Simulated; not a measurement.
# Rh4Lu4Sn4, a composed functional: a self-consistent calculation at fixed positions

Program: an electronic-structure code (development build), plane waves with its own PAW datasets. The cell is a known structure type with other elements put in, at an estimated volume. It was generated, and needn't be a real material.

## Input

Lengths are in Å, energies in eV and positions fractional. Keys for the starting density, mixing and convergence are left out.

```yaml
crystal:
  lattice:
    - [6.937171, 0.0, 0.0]
    - [0.0, 4.313792, 0.0]
    - [0.0, 0.0, 7.758348]
  atoms:
    - { symbol: Rh, position: [0.34135, 0.25, 0.43765] }
    - { symbol: Rh, position: [0.15865, 0.75, 0.93765] }
    - { symbol: Rh, position: [0.84135, 0.25, 0.06235] }
    - { symbol: Rh, position: [0.65865, 0.75, 0.56235] }
    - { symbol: Lu, position: [0.99114, 0.25, 0.6864] }
    - { symbol: Lu, position: [0.50886, 0.75, 0.1864] }
    - { symbol: Lu, position: [0.49114, 0.25, 0.8136] }
    - { symbol: Lu, position: [0.00886, 0.75, 0.3136] }
    - { symbol: Sn, position: [0.206, 0.25, 0.1151] }
    - { symbol: Sn, position: [0.294, 0.75, 0.6151] }
    - { symbol: Sn, position: [0.706, 0.25, 0.3849] }
    - { symbol: Sn, position: [0.794, 0.75, 0.8849] }
kpoints:
  mp_grid: { grid: [3, 4, 3], shift: [0.5, 0.0, 0.0] }
magnetization:
  spin_polarized: false
scf:
  occupations: { method: fermi_dirac, width: 0.0786 }
  lower_state_search: "off"
hamiltonian:
  pseudopotentials: { kind: paw }
  xc: { exchange: r2scan, correlation: pbe }
basis:
  ecutwfc: 500
```

## Result

- Free energy: -108787.6754 eV per cell, -9065.6396 eV per atom (its zero depends on the PAW datasets)
- Energy extrapolated to zero smearing: -108787.6339 eV per cell
- Valence electrons: 224
- k-points at the start of the run: 12
- Spin: not polarised

Electrons near each atom are the smooth valence density's integral over a sphere (radii in Å: Rh 1.40, Lu 1.40, Sn 1.40). The spheres may overlap, only waves up to 11 Å⁻¹ are summed, and the values aren't ionic charges.

| Atom | Electrons |
|---|---|
| Rh 1 | 16.49 |
| Rh 2 | 16.49 |
| Rh 3 | 16.49 |
| Rh 4 | 16.49 |
| Lu 5 | 22.90 |
| Lu 6 | 22.90 |
| Lu 7 | 22.90 |
| Lu 8 | 22.90 |
| Sn 9 | 12.68 |
| Sn 10 | 12.68 |
| Sn 11 | 12.68 |
| Sn 12 | 12.68 |

Long-wave Fourier components of the smooth valence density, as its integral over the cell times exp(-iG·r), in electrons:

| h k l | d, Å | Re | Im |
|---|---|---|---|
| 1 0 1 | 5.171 | 4.92 | 0.00 |
| 1 0 -1 | 5.171 | 4.92 | 0.00 |
| 0 0 2 | 3.879 | -13.2 | 0.00 |
| 0 1 1 | 3.770 | 25.9 | 0.00 |
| 0 1 -1 | 3.770 | -25.9 | 0.00 |
| 2 0 0 | 3.469 | 22.6 | 0.00 |
| 1 0 2 | 3.386 | -3.51 | 0.00 |
| 1 0 -2 | 3.386 | 3.51 | 0.00 |
| 1 1 1 | 3.313 | 9.07 | 0.00 |
| 1 1 -1 | 3.313 | 9.07 | 0.00 |
| 1 -1 1 | 3.313 | -9.07 | 0.00 |
| 1 -1 -1 | 3.313 | -9.07 | 0.00 |
| 2 0 1 | 3.167 | -3.51 | 0.00 |
| 2 0 -1 | 3.167 | 3.51 | 0.00 |

This state isn't known to be the ground state.
